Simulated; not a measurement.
# F6Rb2Ca2, PBE: a self-consistent calculation at fixed positions

Program: an electronic-structure code (development build), plane waves with its own PAW datasets. The cell is a slab in vacuum. It was generated, and needn't be a real material.

## Input

Lengths are in Å, energies in eV and positions fractional. Keys for the starting density, mixing and convergence are left out.

```yaml
crystal:
  lattice:
    - [4.441473, 0.0, 0.0]
    - [-0.225944, -4.545573, 0.0]
    - [0.0, 0.0, 20.492881]
  atoms:
    - { symbol: F, position: [0.522684, 0.012454, 0.048673] }
    - { symbol: F, position: [0.551012, 0.0055, 0.268723] }
    - { symbol: F, position: [0.030317, 0.489334, 0.053849] }
    - { symbol: F, position: [0.062957, 0.529005, 0.267882] }
    - { symbol: F, position: [0.543566, 0.497188, 0.160961] }
    - { symbol: F, position: [0.572222, 0.556924, 0.377548] }
    - { symbol: Rb, position: [0.068675, 0.037778, 0.162146] }
    - { symbol: Rb, position: [0.081638, 0.035265, 0.372375] }
    - { symbol: Ca, position: [0.527259, 0.50234, 0.055433] }
    - { symbol: Ca, position: [0.554924, 0.528026, 0.266786] }
kpoints:
  mp_grid: { grid: [4, 4, 1], shift: [0.5, 0.5, 0.0] }
magnetization:
  spin_polarized: false
scf:
  occupations: { method: fermi_dirac, width: 0.0242 }
  lower_state_search: "off"
hamiltonian:
  pseudopotentials: { kind: paw }
  xc: pbe
basis:
  ecutwfc: 420
```

## Result

- Free energy: -15035.3595 eV per cell, -1503.5360 eV per atom (its zero depends on the PAW datasets)
- Energy extrapolated to zero smearing: -15035.3595 eV per cell
- Valence electrons: 80
- k-points at the start of the run: 8
- Spin: not polarised

Electrons near each atom are the smooth valence density's integral over a sphere (radii in Å: F 0.96, Rb 1.40, Ca 1.40). The spheres may overlap, only waves up to 11 Å⁻¹ are summed, and the values aren't ionic charges.

| Atom | Electrons |
|---|---|
| F 1 | 6.70 |
| F 2 | 6.71 |
| F 3 | 6.71 |
| F 4 | 6.72 |
| F 5 | 6.73 |
| F 6 | 6.67 |
| Rb 7 | 7.45 |
| Rb 8 | 7.44 |
| Ca 9 | 8.61 |
| Ca 10 | 8.72 |

Long-wave Fourier components of the smooth valence density, as the integral over the cell of the density times exp(-iG·r), in electrons:

| h k l | d, Å | Re | Im |
|---|---|---|---|
| 0 0 1 | 20.493 | 17.0 | -56.0 |
| 0 0 2 | 10.246 | -11.2 | -7.56 |
| 0 0 3 | 6.831 | 15.3 | -9.16 |
| 0 0 4 | 5.123 | 2.73 | -19.0 |
| 0 1 0 | 4.546 | -15.0 | 0.80 |
| 0 1 1 | 4.438 | -4.63 | 7.59 |
| 0 1 -1 | 4.438 | -7.18 | -12.8 |
| 1 0 0 | 4.436 | -15.4 | 2.04 |
| 1 0 1 | 4.336 | -4.21 | 10.3 |
| 1 0 -1 | 4.336 | -7.18 | -9.86 |
| 0 1 2 | 4.155 | -1.78 | 1.78 |
| 0 1 -2 | 4.155 | 4.72 | -5.77 |
| 0 0 5 | 4.099 | 0.79 | -16.4 |
| 1 0 2 | 4.071 | 0.56 | 2.04 |

This state isn't known to be the ground state.
